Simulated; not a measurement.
# Zn3SbSe4, r2SCAN: a self-consistent calculation at fixed positions

Program: an electronic-structure code (development build), plane waves with its own PAW datasets. The cell is a known structure type with other elements put in, at an estimated volume. It was generated, and needn't be a real material.

## Input

Lengths are in Å, energies in eV and positions fractional. Keys for the starting density, mixing and convergence are left out.

```yaml
crystal:
  lattice:
    - [0.0, 5.713181, 0.0]
    - [5.713181, 0.0, 0.0]
    - [2.85659, 2.85659, -5.692088]
  atoms:
    - { symbol: Zn, position: [0.5, 0.5, 0.0] }
    - { symbol: Sb, position: [0.0, 0.0, 0.0] }
    - { symbol: Se, position: [0.61081, 0.61081, 0.26258] }
    - { symbol: Se, position: [0.38919, 0.87339, 0.73742] }
    - { symbol: Se, position: [0.12661, 0.12661, 0.26258] }
    - { symbol: Se, position: [0.87339, 0.38919, 0.73742] }
    - { symbol: Zn, position: [0.75, 0.25, 0.5] }
    - { symbol: Zn, position: [0.25, 0.75, 0.5] }
kpoints:
  mp_grid: { grid: [4, 4, 3], shift: [0.5, 0.5, 0.5] }
magnetization:
  spin_polarized: false
scf:
  occupations: { method: methfessel_paxton, width: 0.0626 }
  lower_state_search: "off"
hamiltonian:
  pseudopotentials: { kind: paw }
  xc: r2scan
basis:
  ecutwfc: 500
```

## Result

- Free energy: -38390.5637 eV per cell, -4798.8205 eV per atom (its zero depends on the PAW datasets)
- Energy extrapolated to zero smearing: -38390.5632 eV per cell
- Valence electrons: 115
- k-points at the start of the run: 16
- Spin: not polarised

Electrons near each atom are the smooth valence density's integral over a sphere (radii in Å: Zn 1.40, Sb 1.40, Se 1.40). The spheres may overlap, only waves up to 11 Å⁻¹ are summed, and the values aren't ionic charges.

| Atom | Electrons |
|---|---|
| Zn 1 | 11.32 |
| Sb 2 | 13.21 |
| Se 3 | 15.24 |
| Se 4 | 15.24 |
| Se 5 | 15.24 |
| Se 6 | 15.24 |
| Zn 7 | 11.37 |
| Zn 8 | 11.37 |

Long-wave Fourier components of the smooth valence density, as its integral over the cell times exp(-iG·r), in electrons:

| h k l | d, Å | Re | Im |
|---|---|---|---|
| 0 0 1 | 5.692 | -2.63 | 0.00 |
| 0 1 1 | 5.106 | -0.18 | 0.00 |
| 1 0 1 | 5.106 | -0.18 | 0.00 |
| 0 1 0 | 5.106 | -0.18 | 0.00 |
| 1 0 0 | 5.106 | -0.18 | 0.00 |
| 1 1 1 | 4.040 | 1.36 | 0.00 |
| 1 -1 0 | 4.040 | 1.37 | 0.00 |
| 1 1 0 | 3.294 | 35.9 | -46.0 |
| 1 -1 -1 | 3.294 | 35.9 | 46.0 |
| 1 1 2 | 3.294 | 35.9 | 46.0 |
| 1 -1 1 | 3.294 | 35.9 | -46.0 |
| 1 0 -1 | 3.161 | 2.35 | 0.00 |
| 0 1 2 | 3.161 | 2.35 | 0.00 |
| 0 1 -1 | 3.161 | 2.35 | 0.00 |

This state isn't known to be the ground state.
